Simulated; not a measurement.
# Na2Be2H6, a composed functional: a self-consistent calculation at fixed positions

Program: an electronic-structure code (development build), plane waves with its own PAW datasets. The cell is strained, with displaced atoms. It was generated, and needn't be a real material.

## Input

Lengths are in Å, energies in eV and positions fractional. Keys for the starting density, mixing and convergence are left out.

```yaml
crystal:
  lattice:
    - [3.265185, 8.0e-05, -3.223053]
    - [0.01057, 3.25693, 0.01049]
    - [3.31197, 0.021061, 3.269837]
  atoms:
    - { symbol: Na, position: [0.995553, 0.51777, 0.48479] }
    - { symbol: Na, position: [0.518654, 0.518204, 0.992202] }
    - { symbol: Be, position: [0.9984, 0.986437, 0.028411] }
    - { symbol: Be, position: [0.493939, 0.002295, 0.491882] }
    - { symbol: H, position: [0.237282, 0.020082, 0.751034] }
    - { symbol: H, position: [0.749768, 0.032924, 0.270553] }
    - { symbol: H, position: [0.244555, 0.999451, 0.255587] }
    - { symbol: H, position: [0.75392, 0.013508, 0.749122] }
    - { symbol: H, position: [0.9921, 0.491793, 0.010534] }
    - { symbol: H, position: [0.512902, 0.48493, 0.499754] }
kpoints:
  mp_grid: { grid: [4, 6, 4], shift: [0.5, 0.5, 0.5] }
magnetization:
  spin_polarized: false
scf:
  occupations: { method: fermi_dirac }
  lower_state_search: "off"
hamiltonian:
  pseudopotentials: { kind: paw }
  xc: { exchange: r2scan, correlation: pbe }
basis:
  ecutwfc: 500
```

## Result

- Free energy: -3261.4796 eV per cell, -326.1480 eV per atom (its zero depends on the PAW datasets)
- Energy extrapolated to zero smearing: -3261.4796 eV per cell
- Valence electrons: 28
- k-points at the start of the run: 48
- Spin: not polarised

Electrons near each atom are the smooth valence density's integral over a sphere (radii in Å: Na 1.40, Be 1.31, H 0.66). The spheres may overlap, only waves up to 11 Å⁻¹ are summed, and the values aren't ionic charges.

| Atom | Electrons |
|---|---|
| Na 1 | 8.51 |
| Na 2 | 8.47 |
| Be 3 | 2.21 |
| Be 4 | 2.23 |
| H 5 | 0.71 |
| H 6 | 0.75 |
| H 7 | 0.75 |
| H 8 | 0.71 |
| H 9 | 0.73 |
| H 10 | 0.73 |

Long-wave Fourier components of the smooth valence density, as its integral over the cell times exp(-iG·r), in electrons:

| h k l | d, Å | Re | Im |
|---|---|---|---|
| 0 0 1 | 4.654 | -0.14 | -0.64 |
| 1 0 0 | 4.588 | 0.17 | 1.21 |
| 1 0 1 | 3.288 | -10.8 | -0.55 |
| 0 1 0 | 3.257 | -10.8 | 1.17 |
| 1 0 -1 | 3.246 | -10.8 | 1.63 |
| 0 1 1 | 2.680 | -0.09 | 0.41 |
| 0 1 -1 | 2.657 | -0.18 | -0.17 |
| 1 -1 0 | 2.656 | 0.02 | -1.08 |
| 1 1 0 | 2.656 | 0.06 | -0.94 |
| 0 0 2 | 2.327 | 10.7 | 1.77 |
| 1 1 1 | 2.321 | 10.7 | -1.21 |
| 1 -1 1 | 2.307 | 10.6 | 1.87 |
| 1 -1 -1 | 2.307 | 10.8 | -0.22 |
| 2 0 0 | 2.294 | 10.6 | -1.17 |

This state isn't known to be the ground state.
